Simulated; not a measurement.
# Eu2Co2, PBE: a self-consistent calculation at fixed positions

Program: an electronic-structure code (development build), plane waves with its own PAW datasets. The cell is a known structure type with other elements put in, at an estimated volume. It was generated, and needn't be a real material.

## Input

Lengths are in Å, energies in eV and positions fractional. Keys for the starting density, mixing and convergence are left out.

```yaml
crystal:
  lattice:
    - [2.65905984, 2.65905984, 5.31811968]
    - [5.31811968, 2.65905984, 2.65905984]
    - [2.65905984, 5.31811968, 2.65905984]
  atoms:
    - { symbol: Eu, position: [0.0, 0.0, 0.0] }
    - { symbol: Eu, position: [0.5, 0.5, 0.5] }
    - { symbol: Co, position: [0.25, 0.25, 0.25] }
    - { symbol: Co, position: [0.75, 0.75, 0.75] }
kpoints:
  mp_grid: { grid: [6, 6, 6], shift: [0.5, 0.5, 0.5] }
magnetization:
  spin_polarized: true
scf:
  occupations: { method: fermi_dirac }
hamiltonian:
  pseudopotentials: { kind: paw }
  xc: pbe
basis:
  ecutwfc: 420
```

## Result

- Free energy: -27782.9160 eV per cell, -6945.7290 eV per atom (its zero depends on the PAW datasets)
- Energy extrapolated to zero smearing: -27782.7783 eV per cell
- Valence electrons: 68
- k-points at the start of the run: 28
- Spin: collinear
- Total spin moment of the cell: about 12.0 μB

Electrons near each atom are the smooth valence density's integral over a sphere (radii in Å: Eu 1.40, Co 1.39). The spheres may overlap, only waves up to 11 Å⁻¹ are summed, and the values aren't ionic charges. The spin moments are the program's own, from other spheres that don't overlap.

| Atom | Electrons | Spin moment, μB |
|---|---|---|
| Eu 1 | 15.13 | 6.42 |
| Eu 2 | 15.13 | 6.42 |
| Co 3 | 16.81 | -0.89 |
| Co 4 | 16.81 | -0.89 |

Long-wave Fourier components of the smooth valence density, as its integral over the cell times exp(-iG·r), in electrons:

| h k l | d, Å | Re | Im |
|---|---|---|---|
| 0 1 1 | 3.070 | -5.87 | 0.00 |
| 1 0 1 | 3.070 | -5.87 | 0.00 |
| 1 1 0 | 3.070 | -5.87 | 0.00 |
| 2 2 2 | 3.070 | -5.87 | 0.00 |
| 1 1 2 | 2.659 | 40.8 | 0.00 |
| 1 2 1 | 2.659 | 40.8 | 0.00 |
| 2 1 1 | 2.659 | 40.8 | 0.00 |
| 1 0 -1 | 1.880 | 28.7 | 0.00 |
| 0 1 -1 | 1.880 | 28.7 | 0.00 |
| 1 -1 0 | 1.880 | 28.7 | 0.00 |
| 3 3 2 | 1.880 | 28.7 | 0.00 |
| 2 3 3 | 1.880 | 28.7 | 0.00 |
| 3 2 3 | 1.880 | 28.7 | 0.00 |
| 0 0 2 | 1.603 | -7.83 | 0.00 |

This state isn't known to be the ground state.
